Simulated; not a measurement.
# Dy4Pb2Pd4, RPBE +U: a self-consistent calculation at fixed positions

Program: an electronic-structure code (development build), plane waves with its own PAW datasets. The cell is strained, with displaced atoms. It was generated, and needn't be a real material.

## Input

Lengths are in Å, energies in eV and positions fractional. Keys for the starting density, mixing and convergence are left out.

```yaml
crystal:
  lattice:
    - [7.812487, 0.047205, -0.025393]
    - [0.047205, 7.633052, 0.068867]
    - [-0.011982, 0.032496, 3.719662]
  atoms:
    - { symbol: Dy, position: [0.174674, 0.682935, 0.491826] }
    - { symbol: Dy, position: [0.328402, 0.182071, 0.517666] }
    - { symbol: Dy, position: [0.819295, 0.347082, 0.488471] }
    - { symbol: Dy, position: [0.665598, 0.813884, 0.526471] }
    - { symbol: Pb, position: [0.00177, 0.005038, 0.008508] }
    - { symbol: Pb, position: [0.499881, 0.492884, 0.995857] }
    - { symbol: Pd, position: [0.371249, 0.879577, 0.960098] }
    - { symbol: Pd, position: [0.118191, 0.376799, 0.970479] }
    - { symbol: Pd, position: [0.622214, 0.131605, 0.98369] }
    - { symbol: Pd, position: [0.86065, 0.611821, 0.974909] }
kpoints:
  mp_grid: { grid: [3, 3, 5], shift: [0.0, 0.0, 0.5] }
magnetization:
  spin_polarized: false
scf:
  occupations: { method: methfessel_paxton, width: 0.1198 }
hamiltonian:
  pseudopotentials: { kind: paw }
  xc: rpbe
  hubbard:
    projectors: all-electron-ortho-atomic
    sites: [{ species: Dy, l: f, u_eff: 5.21 }]
basis:
  ecutwfc: 420
```

## Result

- Free energy: -94216.8802 eV per cell, -9421.6880 eV per atom (its zero depends on the PAW datasets)
- Energy extrapolated to zero smearing: -94216.8819 eV per cell
- Valence electrons: 180
- k-points at the start of the run: 23
- Spin: not polarised

Electrons near each atom are the smooth valence density's integral over a sphere (radii in Å: Dy 1.40, Pb 1.40, Pd 1.40). The spheres may overlap, only waves up to 11 Å⁻¹ are summed, and the values aren't ionic charges.

| Atom | Electrons |
|---|---|
| Dy 1 | 18.02 |
| Dy 2 | 18.05 |
| Dy 3 | 18.09 |
| Dy 4 | 18.05 |
| Pb 5 | 12.07 |
| Pb 6 | 12.14 |
| Pd 7 | 17.40 |
| Pd 8 | 17.39 |
| Pd 9 | 17.36 |
| Pd 10 | 17.47 |

Eigenvalues of the Hubbard occupation matrices (for one spin):

- Dy 1 4f: 0.00 0.00 0.95 0.98 0.99 0.99 0.99
- Dy 2 4f: 0.00 0.00 0.94 0.98 0.99 0.99 0.99
- Dy 3 4f: 0.00 0.00 0.94 0.98 0.99 0.99 0.99
- Dy 4 4f: 0.00 0.00 0.95 0.98 0.99 0.99 0.99

Long-wave Fourier components of the smooth valence density, as its integral over the cell times exp(-iG·r), in electrons:

| h k l | d, Å | Re | Im |
|---|---|---|---|
| 1 0 0 | 7.812 | -2.41 | 0.87 |
| 0 1 0 | 7.632 | -4.48 | -0.79 |
| 1 1 0 | 5.493 | -22.9 | -5.70 |
| 1 -1 0 | 5.426 | -22.7 | -5.74 |
| 2 0 0 | 3.906 | -16.4 | -1.66 |
| 0 2 0 | 3.816 | -14.1 | 2.79 |
| 0 0 1 | 3.719 | 13.5 | 11.3 |
| 2 1 0 | 3.494 | 8.87 | -4.53 |
| 2 -1 0 | 3.460 | -1.82 | 1.53 |
| 1 2 0 | 3.446 | 2.56 | 4.80 |
| 1 -2 0 | 3.412 | 7.13 | 2.58 |
| 0 1 1 | 3.367 | -0.24 | -1.76 |
| 1 0 -1 | 3.367 | -0.18 | 4.48 |
| 1 0 1 | 3.349 | 1.99 | -2.29 |

This state isn't known to be the ground state.
